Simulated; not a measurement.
# Ru3LuB2, PBE with spin-orbit coupling: a self-consistent calculation at fixed positions

Program: an electronic-structure code (development build), plane waves with its own PAW datasets. The cell matches entry 4331427 of the Crystallography Open Database, at 0.981 times its volume per atom.

## Input

Lengths are in Å, energies in eV and positions fractional. Keys for the starting density, mixing and convergence are left out.

```yaml
crystal:
  lattice:
    - [2.701743, 4.679554, 0.0]
    - [-2.701743, 4.679554, 0.0]
    - [0.0, 0.0, 2.996307]
  atoms:
    - { symbol: Ru, position: [0.5, 0.5, 0.5] }
    - { symbol: Ru, position: [0.5, 0.0, 0.5] }
    - { symbol: Ru, position: [0.0, 0.5, 0.5] }
    - { symbol: Lu, position: [0.0, 0.0, 0.0] }
    - { symbol: B, position: [0.3333, 0.3334, 0.0] }
    - { symbol: B, position: [0.6666, 0.6667, 0.0] }
kpoints:
  mp_grid: { grid: [4, 4, 6], shift: [0.0, 0.0, 0.0] }
magnetization:
  noncollinear: true
  spin_orbit: true
scf:
  occupations: { method: fermi_dirac }
hamiltonian:
  pseudopotentials: { kind: paw_fr }
  xc: pbe
basis:
  ecutwfc: 420
```

## Result

- Free energy: -32704.9128 eV per cell, -5450.8188 eV per atom (its zero depends on the PAW datasets)
- Energy extrapolated to zero smearing: -32704.8438 eV per cell
- Valence electrons: 79
- k-points at the start of the run: 28
- Spin: spinor wavefunctions, with every site's spin moment under 0.01 μB

Electrons near each atom are the smooth valence density's integral over a sphere (radii in Å: Ru 1.40, Lu 1.40, B 1.15). The spheres may overlap, only waves up to 11 Å⁻¹ are summed, and the values aren't ionic charges.

| Atom | Electrons |
|---|---|
| Ru 1 | 15.62 |
| Ru 2 | 15.62 |
| Ru 3 | 15.62 |
| Lu 4 | 22.99 |
| B 5 | 3.26 |
| B 6 | 3.26 |

Long-wave Fourier components of the smooth valence density, as its integral over the cell times exp(-iG·r), in electrons:

| h k l | d, Å | Re | Im |
|---|---|---|---|
| 0 1 0 | 4.680 | 5.92 | 0.00 |
| 1 0 0 | 4.680 | 5.92 | 0.00 |
| 1 1 0 | 4.680 | 5.92 | 0.00 |
| 0 0 1 | 2.996 | -8.99 | 0.00 |
| 1 -1 0 | 2.702 | 9.54 | 0.00 |
| 1 2 0 | 2.702 | 9.54 | 0.00 |
| 2 1 0 | 2.702 | 9.54 | 0.00 |
| 0 1 1 | 2.523 | 22.4 | 0.00 |
| 0 1 -1 | 2.523 | 22.4 | 0.00 |
| 1 0 1 | 2.523 | 22.4 | 0.00 |
| 1 0 -1 | 2.523 | 22.4 | 0.00 |
| 1 1 1 | 2.523 | 22.4 | 0.00 |
| 1 1 -1 | 2.523 | 22.4 | 0.00 |
| 0 2 0 | 2.340 | 35.4 | 0.00 |

This state isn't known to be the ground state.
